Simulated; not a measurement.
# N6Dy2H6, r2SCAN: a self-consistent calculation at fixed positions

Program: an electronic-structure code (development build), plane waves with its own PAW datasets. The cell is a known structure type with other elements put in, at an estimated volume. It was generated, and needn't be a real material.

## Input

Lengths are in Å, energies in eV and positions fractional. Keys for the starting density, mixing and convergence are left out.

```yaml
crystal:
  lattice:
    - [6.376452, 0.0, 0.0]
    - [-3.188226, 5.522171, 0.0]
    - [0.0, 0.0, 3.639066]
  atoms:
    - { symbol: "N", position: [0.3946, 0.3117, 0.25] }
    - { symbol: "N", position: [0.0829, 0.3946, 0.75] }
    - { symbol: "N", position: [0.6883, 0.0829, 0.25] }
    - { symbol: "N", position: [0.6054, 0.6883, 0.75] }
    - { symbol: "N", position: [0.9171, 0.6054, 0.25] }
    - { symbol: "N", position: [0.3117, 0.9171, 0.75] }
    - { symbol: Dy, position: [0.3333, 0.6667, 0.25] }
    - { symbol: Dy, position: [0.6666, 0.3333, 0.75] }
    - { symbol: H, position: [0.2754, 0.1426, 0.25] }
    - { symbol: H, position: [0.1328, 0.2754, 0.75] }
    - { symbol: H, position: [0.8574, 0.1328, 0.25] }
    - { symbol: H, position: [0.7246, 0.8574, 0.75] }
    - { symbol: H, position: [0.8672, 0.7246, 0.25] }
    - { symbol: H, position: [0.1426, 0.8672, 0.75] }
kpoints:
  mp_grid: { grid: [3, 3, 5], shift: [0.0, 0.0, 0.0] }
magnetization:
  spin_polarized: false
scf:
  occupations: { method: fermi_dirac }
  lower_state_search: standard
hamiltonian:
  pseudopotentials: { kind: paw }
  xc: r2scan
basis:
  ecutwfc: 500
```

## Result

- Free energy: -23629.7302 eV per cell, -1687.8379 eV per atom (its zero depends on the PAW datasets)
- Energy extrapolated to zero smearing: -23629.5342 eV per cell
- Valence electrons: 76
- k-points at the start of the run: 23 (the crystal's symmetry wasn't imposed)
- Spin: not polarised

Electrons near each atom are the smooth valence density's integral over a sphere (radii in Å: N 1.02, Dy 1.40, H 0.66). The spheres may overlap, only waves up to 11 Å⁻¹ are summed, and the values aren't ionic charges.

| Atom | Electrons |
|---|---|
| N 1 | 4.93 |
| N 2 | 4.93 |
| N 3 | 4.93 |
| N 4 | 4.93 |
| N 5 | 4.93 |
| N 6 | 4.93 |
| Dy 7 | 17.79 |
| Dy 8 | 17.79 |
| H 9 | 1.09 |
| H 10 | 1.09 |
| H 11 | 1.09 |
| H 12 | 1.09 |
| H 13 | 1.09 |
| H 14 | 1.09 |

Long-wave Fourier components of the smooth valence density, as its integral over the cell times exp(-iG·r), in electrons:

| h k l | d, Å | Re | Im |
|---|---|---|---|
| 0 1 0 | 5.522 | -17.8 | 0.00 |
| 1 0 0 | 5.522 | -17.8 | -0.01 |
| 1 -1 0 | 5.522 | -17.8 | -0.01 |
| 1 1 0 | 3.188 | 17.1 | 0.01 |
| 1 -2 0 | 3.188 | 17.1 | 0.01 |
| 2 -1 0 | 3.188 | 17.1 | 0.02 |
| 0 1 1 | 3.039 | 15.6 | 0.09 |
| 0 1 -1 | 3.039 | -15.6 | 0.09 |
| 1 0 1 | 3.039 | -15.6 | -0.10 |
| 1 0 -1 | 3.039 | 15.6 | -0.08 |
| 1 -1 1 | 3.039 | 15.6 | 0.10 |
| 1 -1 -1 | 3.039 | -15.6 | 0.08 |
| 0 2 0 | 2.761 | -12.9 | 0.00 |
| 2 0 0 | 2.761 | -12.8 | -0.01 |

This state isn't known to be the ground state.
